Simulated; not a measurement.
# Cs2Cu6S4, PBE: a self-consistent calculation at fixed positions

Program: an electronic-structure code (development build), plane waves with its own PAW datasets. The cell is a known structure type with other elements put in, at an estimated volume. It was generated, and needn't be a real material.

## Input

Lengths are in Å, energies in eV and positions fractional. Keys for the starting density, mixing and convergence are left out.

```yaml
crystal:
  lattice:
    - [0.0, 3.970798, 0.0]
    - [7.462502, -1.985399, 0.0]
    - [3.188236, 0.0, -7.800871]
  atoms:
    - { symbol: Cs, position: [0.1354, 0.2708, 0.9574] }
    - { symbol: Cs, position: [0.8646, 0.7292, 0.0426] }
    - { symbol: Cu, position: [0.5942, 0.1884, 0.3623] }
    - { symbol: Cu, position: [0.4058, 0.8116, 0.6377] }
    - { symbol: Cu, position: [0.689, 0.378, 0.5705] }
    - { symbol: Cu, position: [0.311, 0.622, 0.4295] }
    - { symbol: Cu, position: [0.0609, 0.1218, 0.5968] }
    - { symbol: Cu, position: [0.9391, 0.8782, 0.4032] }
    - { symbol: S, position: [0.477, 0.954, 0.2485] }
    - { symbol: S, position: [0.523, 0.046, 0.7515] }
    - { symbol: S, position: [0.1921, 0.3842, 0.3247] }
    - { symbol: S, position: [0.8079, 0.6158, 0.6753] }
kpoints:
  mp_grid: { grid: [5, 3, 3], shift: [0.5, 0.0, 0.0] }
magnetization:
  spin_polarized: false
scf:
  occupations: { method: fermi_dirac }
  lower_state_search: "off"
hamiltonian:
  pseudopotentials: { kind: paw }
  xc: pbe
basis:
  ecutwfc: 420
```

## Result

- Free energy: -54706.0958 eV per cell, -4558.8413 eV per atom (its zero depends on the PAW datasets)
- Energy extrapolated to zero smearing: -54706.0952 eV per cell
- Valence electrons: 156
- k-points at the start of the run: 23
- Spin: not polarised

Electrons near each atom are the smooth valence density's integral over a sphere (radii in Å: Cs 1.40, Cu 1.40, S 1.32). The spheres may overlap, only waves up to 11 Å⁻¹ are summed, and the values aren't ionic charges.

| Atom | Electrons |
|---|---|
| Cs 1 | 6.75 |
| Cs 2 | 6.75 |
| Cu 3 | 18.60 |
| Cu 4 | 18.60 |
| Cu 5 | 18.62 |
| Cu 6 | 18.62 |
| Cu 7 | 18.66 |
| Cu 8 | 18.66 |
| S 9 | 5.47 |
| S 10 | 5.47 |
| S 11 | 5.41 |
| S 12 | 5.41 |

Long-wave Fourier components of the smooth valence density, as the integral over the cell of the density times exp(-iG·r), in electrons:

| h k l | d, Å | Re | Im |
|---|---|---|---|
| 0 0 1 | 7.801 | -76.5 | 0.00 |
| 0 1 0 | 6.908 | 14.0 | 0.00 |
| 0 1 1 | 6.545 | -4.70 | 0.00 |
| 0 1 -1 | 4.410 | -4.31 | 0.00 |
| 0 1 2 | 4.131 | -13.5 | 0.00 |
| 0 0 2 | 3.900 | 22.1 | 0.00 |
| 1 0 0 | 3.816 | -7.62 | 0.00 |
| 1 -1 0 | 3.816 | -7.62 | 0.00 |
| 0 2 1 | 3.722 | 1.48 | 0.00 |
| 1 0 1 | 3.579 | 10.0 | 0.00 |
| 1 -1 -1 | 3.579 | 10.0 | 0.00 |
| 0 2 0 | 3.454 | -20.8 | 0.00 |
| 1 0 -1 | 3.295 | 4.19 | 0.00 |
| 1 -1 1 | 3.295 | 4.19 | 0.00 |

This state isn't known to be the ground state.
